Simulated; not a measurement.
# Tl3Zr, PBE: a self-consistent calculation at fixed positions

Program: an electronic-structure code (development build), plane waves with its own PAW datasets. The cell is a known structure type with other elements put in, at an estimated volume. It was generated, and needn't be a real material.

## Input

Lengths are in Å, energies in eV and positions fractional. Keys for the starting density, mixing and convergence are left out.

```yaml
crystal:
  lattice:
    - [4.661205, 0.0, 0.0]
    - [0.0, 4.661205, 0.0]
    - [0.0, 0.0, 4.547079]
  atoms:
    - { symbol: Tl, position: [0.0, 0.5, 0.5] }
    - { symbol: Tl, position: [0.5, 0.0, 0.5] }
    - { symbol: Tl, position: [0.5, 0.5, 0.0] }
    - { symbol: Zr, position: [0.0, 0.0, 0.0] }
kpoints:
  mp_grid: { grid: [4, 4, 4], shift: [0.5, 0.5, 0.0] }
magnetization:
  spin_polarized: false
scf:
  occupations: { method: fermi_dirac, width: 0.0323 }
  lower_state_search: "off"
hamiltonian:
  pseudopotentials: { kind: paw }
  xc: pbe
basis:
  ecutwfc: 420
```

## Result

- Free energy: -38515.7655 eV per cell, -9628.9414 eV per atom (its zero depends on the PAW datasets)
- Energy extrapolated to zero smearing: -38515.7563 eV per cell
- Valence electrons: 51
- k-points at the start of the run: 9
- Spin: not polarised

Electrons near each atom are the smooth valence density's integral over a sphere (radii in Å: Tl 1.40, Zr 1.40). The spheres may overlap, only waves up to 11 Å⁻¹ are summed, and the values aren't ionic charges.

| Atom | Electrons |
|---|---|
| Tl 1 | 11.37 |
| Tl 2 | 11.37 |
| Tl 3 | 11.36 |
| Zr 4 | 9.83 |

Long-wave Fourier components of the smooth valence density, as its integral over the cell times exp(-iG·r), in electrons:

| h k l | d, Å | Re | Im |
|---|---|---|---|
| 0 1 0 | 4.661 | -1.18 | 0.00 |
| 1 0 0 | 4.661 | -1.18 | 0.00 |
| 0 0 1 | 4.547 | -1.16 | 0.00 |
| 1 1 0 | 3.296 | -1.18 | 0.00 |
| 1 -1 0 | 3.296 | -1.18 | 0.00 |
| 0 1 1 | 3.255 | -1.17 | 0.00 |
| 0 1 -1 | 3.255 | -1.17 | 0.00 |
| 1 0 1 | 3.255 | -1.17 | 0.00 |
| 1 0 -1 | 3.255 | -1.17 | 0.00 |
| 1 1 1 | 2.669 | 23.0 | 0.00 |
| 1 1 -1 | 2.669 | 23.0 | 0.00 |
| 1 -1 1 | 2.669 | 23.0 | 0.00 |
| 1 -1 -1 | 2.669 | 23.0 | 0.00 |
| 0 2 0 | 2.331 | 18.9 | 0.00 |

This state isn't known to be the ground state.
